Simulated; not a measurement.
# Lu2Ge2Os2, PBE with spin-orbit coupling: a self-consistent calculation at fixed positions

Program: an electronic-structure code (development build), plane waves with its own PAW datasets. The cell is a known structure type with other elements put in, at an estimated volume. It was generated, and needn't be a real material.

## Input

Lengths are in Å, energies in eV and positions fractional. Keys for the starting density, mixing and convergence are left out.

```yaml
crystal:
  lattice:
    - [2.115002, 3.66329, 0.0]
    - [-2.115002, 3.66329, 0.0]
    - [0.0, 0.0, 7.088998]
  atoms:
    - { symbol: Lu, position: [0.0, 0.0, 0.0] }
    - { symbol: Lu, position: [0.0, 0.0, 0.5] }
    - { symbol: Ge, position: [0.3333, 0.3334, 0.295] }
    - { symbol: Ge, position: [0.3334, 0.3333, 0.705] }
    - { symbol: Os, position: [0.6667, 0.6666, 0.222] }
    - { symbol: Os, position: [0.6666, 0.6667, 0.778] }
kpoints:
  mp_grid: { grid: [5, 5, 3], shift: [0.0, 0.0, 0.0] }
magnetization:
  noncollinear: true
  spin_orbit: true
scf:
  occupations: { method: fermi_dirac }
hamiltonian:
  pseudopotentials: { kind: paw_fr }
  xc: pbe
basis:
  ecutwfc: 420
```

## Result

- Free energy: -60918.5532 eV per cell, -10153.0922 eV per atom (its zero depends on the PAW datasets)
- Energy extrapolated to zero smearing: -60918.4696 eV per cell
- Valence electrons: 110
- k-points at the start of the run: 24
- Spin: spinor wavefunctions, with every site's spin moment under 0.01 μB

Electrons near each atom are the smooth valence density's integral over a sphere (radii in Å: Lu 1.40, Ge 1.40, Os 1.40). The spheres may overlap, only waves up to 11 Å⁻¹ are summed, and the values aren't ionic charges.

| Atom | Electrons |
|---|---|
| Lu 1 | 23.05 |
| Lu 2 | 23.01 |
| Ge 3 | 13.40 |
| Ge 4 | 13.40 |
| Os 5 | 14.99 |
| Os 6 | 14.99 |

Long-wave Fourier components of the smooth valence density, as its integral over the cell times exp(-iG·r), in electrons:

| h k l | d, Å | Re | Im |
|---|---|---|---|
| 0 0 1 | 7.089 | -2.17 | 0.00 |
| 1 0 0 | 3.663 | 16.5 | 0.30 |
| 0 1 0 | 3.663 | 16.5 | 0.30 |
| 1 1 0 | 3.663 | 16.5 | -0.30 |
| 0 0 2 | 3.545 | -0.15 | 0.00 |
| 1 0 1 | 3.254 | 1.11 | 7.88 |
| 1 0 -1 | 3.254 | 1.11 | 7.90 |
| 0 1 1 | 3.254 | 1.11 | 7.90 |
| 0 1 -1 | 3.254 | 1.11 | 7.88 |
| 1 1 1 | 3.254 | 1.11 | -7.89 |
| 1 1 -1 | 3.254 | 1.11 | -7.89 |
| 1 0 2 | 2.547 | 45.2 | 0.63 |
| 1 0 -2 | 2.547 | 45.2 | 0.62 |
| 0 1 2 | 2.547 | 45.2 | 0.62 |

This state isn't known to be the ground state.
